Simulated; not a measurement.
# O6Sr6C2P2, BLYP: a self-consistent calculation at fixed positions

Program: an electronic-structure code (development build), plane waves with its own PAW datasets. The cell is a known structure type with other elements put in, then strained and with its atoms displaced. It was generated, and needn't be a real material.

## Input

Lengths are in Å, energies in eV and positions fractional. Keys for the starting density, mixing and convergence are left out.

```yaml
crystal:
  lattice:
    - [5.228013, 0.032344, 0.008624]
    - [-2.585996, 4.74063, -0.015919]
    - [0.020835, -0.032382, 12.737535]
  atoms:
    - { symbol: O, position: [0.523211, 0.029805, 0.259638] }
    - { symbol: O, position: [0.474122, 0.513503, 0.749693] }
    - { symbol: O, position: [0.962483, 0.451623, 0.253375] }
    - { symbol: O, position: [0.482957, 0.958841, 0.748668] }
    - { symbol: O, position: [0.530626, 0.478061, 0.250828] }
    - { symbol: O, position: [0.013615, 0.499345, 0.754698] }
    - { symbol: Sr, position: [0.014234, 0.003795, 0.248733] }
    - { symbol: Sr, position: [0.997342, 0.988009, 0.756333] }
    - { symbol: Sr, position: [0.324777, 0.652744, 0.102624] }
    - { symbol: Sr, position: [0.660428, 0.344818, 0.590323] }
    - { symbol: Sr, position: [0.356009, 0.68548, 0.407575] }
    - { symbol: Sr, position: [0.68178, 0.349477, 0.897279] }
    - { symbol: C, position: [0.323311, 0.671223, 0.761434] }
    - { symbol: C, position: [0.684877, 0.33807, 0.241688] }
    - { symbol: P, position: [0.964156, 0.007256, 0.001903] }
    - { symbol: P, position: [0.984509, 0.993255, 0.506068] }
kpoints:
  mp_grid: { grid: [4, 4, 2], shift: [0.0, 0.0, 0.0] }
magnetization:
  spin_polarized: false
scf:
  occupations: { method: fermi_dirac }
  lower_state_search: "off"
hamiltonian:
  pseudopotentials: { kind: paw }
  xc: blyp
basis:
  ecutwfc: 420
```

## Result

- Free energy: -26790.9115 eV per cell, -1674.4320 eV per atom (its zero depends on the PAW datasets)
- Energy extrapolated to zero smearing: -26790.7887 eV per cell
- Valence electrons: 114
- k-points at the start of the run: 20
- Spin: not polarised

Electrons near each atom are the smooth valence density's integral over a sphere (radii in Å: O 0.95, Sr 1.40, C 1.06, P 1.39). The spheres may overlap, only waves up to 11 Å⁻¹ are summed, and the values aren't ionic charges.

| Atom | Electrons |
|---|---|
| O 1 | 5.77 |
| O 2 | 5.82 |
| O 3 | 5.98 |
| O 4 | 5.84 |
| O 5 | 5.90 |
| O 6 | 5.81 |
| Sr 7 | 8.07 |
| Sr 8 | 8.07 |
| Sr 9 | 8.03 |
| Sr 10 | 8.03 |
| Sr 11 | 8.05 |
| Sr 12 | 8.07 |
| C 13 | 4.80 |
| C 14 | 5.22 |
| P 15 | 4.39 |
| P 16 | 4.40 |

Long-wave Fourier components of the smooth valence density, as its integral over the cell times exp(-iG·r), in electrons:

| h k l | d, Å | Re | Im |
|---|---|---|---|
| 0 0 1 | 12.737 | -0.18 | 0.05 |
| 0 0 2 | 6.369 | -37.2 | 1.52 |
| 0 1 0 | 4.756 | -7.15 | -0.45 |
| 1 0 0 | 4.605 | -6.27 | 2.44 |
| 1 -1 0 | 4.558 | -6.42 | 1.14 |
| 0 1 -1 | 4.463 | -3.16 | 0.26 |
| 0 1 1 | 4.449 | 0.93 | -1.42 |
| 1 0 1 | 4.331 | -1.26 | 0.58 |
| 1 0 -1 | 4.330 | 5.78 | -0.53 |
| 1 -1 1 | 4.299 | 4.37 | 1.57 |
| 1 -1 -1 | 4.285 | -4.38 | 0.58 |
| 0 0 3 | 4.246 | -3.54 | 0.25 |
| 0 1 -2 | 3.820 | 3.17 | 0.37 |
| 0 1 2 | 3.802 | 1.79 | 2.01 |

This state isn't known to be the ground state.
